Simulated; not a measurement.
# Ga2B2O6, r2SCAN: a self-consistent calculation at fixed positions

Program: an electronic-structure code (development build), plane waves with its own PAW datasets. The cell is strained, with displaced atoms. It was generated, and needn't be a real material.

## Input

Lengths are in Å, energies in eV and positions fractional. Keys for the starting density, mixing and convergence are left out.

```yaml
crystal:
  lattice:
    - [2.334898, 3.964446, -0.020274]
    - [-2.293292, 3.940425, 0.018633]
    - [-0.054156, -2.635938, 4.739181]
  atoms:
    - { symbol: Ga, position: [0.979178, 0.010033, 0.994447] }
    - { symbol: Ga, position: [0.510584, 0.510522, 0.487299] }
    - { symbol: B, position: [0.244322, 0.249119, 0.754039] }
    - { symbol: B, position: [0.757484, 0.749319, 0.256936] }
    - { symbol: O, position: [0.55642, 0.938763, 0.760977] }
    - { symbol: O, position: [0.236796, 0.54421, 0.739054] }
    - { symbol: O, position: [0.94099, 0.245333, 0.742694] }
    - { symbol: O, position: [0.446023, 0.036728, 0.236735] }
    - { symbol: O, position: [0.764769, 0.433697, 0.245537] }
    - { symbol: O, position: [0.059605, 0.737305, 0.237735] }
kpoints:
  mp_grid: { grid: [5, 5, 4], shift: [0.5, 0.5, 0.5] }
magnetization:
  spin_polarized: false
scf:
  occupations: { method: fermi_dirac, width: 0.0254 }
  lower_state_search: "off"
hamiltonian:
  pseudopotentials: { kind: paw }
  xc: r2scan
basis:
  ecutwfc: 500
```

## Result

- Free energy: -11312.5432 eV per cell, -1131.2543 eV per atom (its zero depends on the PAW datasets)
- Energy extrapolated to zero smearing: -11312.5432 eV per cell
- Valence electrons: 68
- k-points at the start of the run: 50
- Spin: not polarised

Electrons near each atom are the smooth valence density's integral over a sphere (radii in Å: Ga 1.40, B 1.15, O 0.95). The spheres may overlap, only waves up to 11 Å⁻¹ are summed, and the values aren't ionic charges.

| Atom | Electrons |
|---|---|
| Ga 1 | 12.87 |
| Ga 2 | 12.64 |
| B 3 | 5.12 |
| B 4 | 5.02 |
| O 5 | 5.94 |
| O 6 | 5.94 |
| O 7 | 5.97 |
| O 8 | 5.93 |
| O 9 | 5.98 |
| O 10 | 5.95 |

Long-wave Fourier components of the smooth valence density, as the integral over the cell of the density times exp(-iG·r), in electrons:

| h k l | d, Å | Re | Im |
|---|---|---|---|
| 0 0 1 | 4.738 | 0.78 | -0.45 |
| 1 0 0 | 3.846 | 0.86 | 1.99 |
| 0 1 0 | 3.843 | -0.14 | 0.10 |
| 1 1 -1 | 3.808 | 0.04 | 2.63 |
| 1 0 -1 | 3.516 | 12.8 | -0.31 |
| 1 1 0 | 3.454 | 12.3 | -0.95 |
| 0 1 -1 | 3.449 | 13.6 | -1.96 |
| 0 1 1 | 2.668 | 22.4 | 0.34 |
| 1 1 -2 | 2.643 | 20.9 | -1.60 |
| 1 0 1 | 2.641 | 20.3 | 1.65 |
| 0 0 2 | 2.369 | -8.32 | 0.15 |
| 1 0 -2 | 2.336 | 0.29 | 2.94 |
| 1 -1 0 | 2.314 | 4.92 | 2.40 |
| 1 1 1 | 2.308 | -0.99 | 1.11 |

This state isn't known to be the ground state.
